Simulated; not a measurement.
# Rb4I3Cl, a composed functional: a self-consistent calculation at fixed positions

Program: an electronic-structure code (development build), plane waves with its own PAW datasets. The cell is a known structure type with other elements put in, at an estimated volume. It was generated, and needn't be a real material.

## Input

Lengths are in Å, energies in eV and positions fractional. Keys for the starting density, mixing and convergence are left out.

```yaml
crystal:
  lattice:
    - [7.260115, 0.0, 0.0]
    - [0.0, 7.260115, 0.0]
    - [0.0, 0.0, 7.260115]
  atoms:
    - { symbol: Rb, position: [0.0, 0.0, 0.0] }
    - { symbol: Rb, position: [0.5, 0.5, 0.0] }
    - { symbol: Rb, position: [0.5, 0.0, 0.5] }
    - { symbol: Rb, position: [0.0, 0.5, 0.5] }
    - { symbol: I, position: [0.0, 0.5, 0.0] }
    - { symbol: I, position: [0.0, 0.0, 0.5] }
    - { symbol: I, position: [0.5, 0.0, 0.0] }
    - { symbol: Cl, position: [0.5, 0.5, 0.5] }
kpoints:
  mp_grid: { grid: [3, 3, 3], shift: [0.0, 0.0, 0.0] }
magnetization:
  spin_polarized: false
scf:
  occupations: { method: fermi_dirac }
  lower_state_search: "off"
hamiltonian:
  pseudopotentials: { kind: paw }
  xc: { exchange: { slater: 0.85, b88: 0.15 }, correlation: pbe }
basis:
  ecutwfc: 420
```

## Result

- Free energy: -35644.1248 eV per cell, -4455.5156 eV per atom (its zero depends on the PAW datasets)
- Energy extrapolated to zero smearing: -35644.1248 eV per cell
- Valence electrons: 94
- k-points at the start of the run: 4
- Spin: not polarised

Electrons near each atom are the smooth valence density's integral over a sphere (radii in Å: Rb 1.40, I 1.40, Cl 1.28). The spheres may overlap, only waves up to 11 Å⁻¹ are summed, and the values aren't ionic charges.

| Atom | Electrons |
|---|---|
| Rb 1 | 7.44 |
| Rb 2 | 7.43 |
| Rb 3 | 7.43 |
| Rb 4 | 7.43 |
| I 5 | 15.11 |
| I 6 | 15.11 |
| I 7 | 15.11 |
| Cl 8 | 6.12 |

Long-wave Fourier components of the smooth valence density, as its integral over the cell times exp(-iG·r), in electrons:

| h k l | d, Å | Re | Im |
|---|---|---|---|
| 0 0 1 | 7.260 | 9.07 | 0.00 |
| 0 1 0 | 7.260 | 9.07 | 0.00 |
| 1 0 0 | 7.260 | 9.07 | 0.00 |
| 0 1 1 | 5.134 | -8.32 | 0.00 |
| 0 1 -1 | 5.134 | -8.32 | 0.00 |
| 1 0 1 | 5.134 | -8.32 | 0.00 |
| 1 0 -1 | 5.134 | -8.32 | 0.00 |
| 1 1 0 | 5.134 | -8.32 | 0.00 |
| 1 -1 0 | 5.134 | -8.32 | 0.00 |
| 1 1 1 | 4.192 | -20.4 | 0.00 |
| 1 1 -1 | 4.192 | -20.4 | 0.00 |
| 1 -1 1 | 4.192 | -20.4 | 0.00 |
| 1 -1 -1 | 4.192 | -20.4 | 0.00 |
| 0 0 2 | 3.630 | 60.2 | 0.00 |

This state isn't known to be the ground state.
